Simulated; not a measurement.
# CFe2O6H4, r2SCAN: a self-consistent calculation at fixed positions

Program: an electronic-structure code (development build), plane waves with its own PAW datasets. The cell is a known structure type with other elements put in, at an estimated volume. It was generated, and needn't be a real material.

## Input

Lengths are in Å, energies in eV and positions fractional. Keys for the starting density, mixing and convergence are left out.

```yaml
crystal:
  lattice:
    - [0.0, 4.80834767, 0.0]
    - [4.80834767, 0.0, 0.0]
    - [2.40417383, 2.40417383, -4.05329794]
  atoms:
    - { symbol: C, position: [0.5, 0.5, 0.0] }
    - { symbol: Fe, position: [0.25, 0.75, 0.5] }
    - { symbol: Fe, position: [0.75, 0.25, 0.5] }
    - { symbol: O, position: [0.3147, 0.3147, 0.3706] }
    - { symbol: O, position: [0.6853, 0.6853, 0.6294] }
    - { symbol: O, position: [0.752, 0.752, 0.0] }
    - { symbol: O, position: [0.752, 0.248, 0.0] }
    - { symbol: O, position: [0.248, 0.248, 0.0] }
    - { symbol: O, position: [0.248, 0.752, 0.0] }
    - { symbol: H, position: [0.874797, 0.874797, 0.0] }
    - { symbol: H, position: [0.874797, 0.125203, 0.0] }
    - { symbol: H, position: [0.125203, 0.125203, 0.0] }
    - { symbol: H, position: [0.125203, 0.874797, 0.0] }
kpoints:
  mp_grid: { grid: [4, 4, 5], shift: [0.0, 0.0, 0.0] }
magnetization:
  spin_polarized: false
scf:
  occupations: { method: tetrahedron }
  lower_state_search: "off"
hamiltonian:
  pseudopotentials: { kind: paw }
  xc: r2scan
total_charge: -2
basis:
  ecutwfc: 500
```

## Result

- Free energy: -12652.4444 eV per cell, -973.2650 eV per atom (its zero depends on the PAW datasets)
- Valence electrons: 78
- k-points at the start of the run: 27
- Spin: not polarised

Electrons near each atom are the smooth valence density's integral over a sphere (radii in Å: C 1.06, Fe 1.40, O 0.95, H 0.66). The spheres may overlap, only waves up to 11 Å⁻¹ are summed, and the values aren't ionic charges.

| Atom | Electrons |
|---|---|
| C 1 | 4.17 |
| Fe 2 | 15.10 |
| Fe 3 | 15.10 |
| O 4 | 5.77 |
| O 5 | 5.77 |
| O 6 | 6.14 |
| O 7 | 6.14 |
| O 8 | 6.14 |
| O 9 | 6.14 |
| H 10 | 1.57 |
| H 11 | 1.57 |
| H 12 | 1.57 |
| H 13 | 1.57 |

Long-wave Fourier components of the smooth valence density, as its integral over the cell times exp(-iG·r), in electrons:

| h k l | d, Å | Re | Im |
|---|---|---|---|
| 0 1 1 | 4.136 | -4.47 | 0.00 |
| 1 0 1 | 4.136 | -4.47 | 0.00 |
| 0 1 0 | 4.136 | -4.47 | 0.00 |
| 1 0 0 | 4.136 | -4.47 | 0.00 |
| 0 0 1 | 4.053 | -7.11 | 0.00 |
| 1 1 1 | 3.400 | -11.6 | 0.00 |
| 1 -1 0 | 3.400 | -11.6 | 0.00 |
| 1 1 0 | 2.605 | 18.0 | 0.00 |
| 1 1 2 | 2.605 | 18.0 | 0.00 |
| 1 -1 1 | 2.605 | 18.0 | 0.00 |
| 1 -1 -1 | 2.605 | 18.0 | 0.00 |
| 0 2 1 | 2.404 | 13.3 | 0.00 |
| 2 0 1 | 2.404 | 13.3 | 0.00 |
| 0 1 -1 | 2.356 | 7.11 | 0.00 |

This state isn't known to be the ground state.
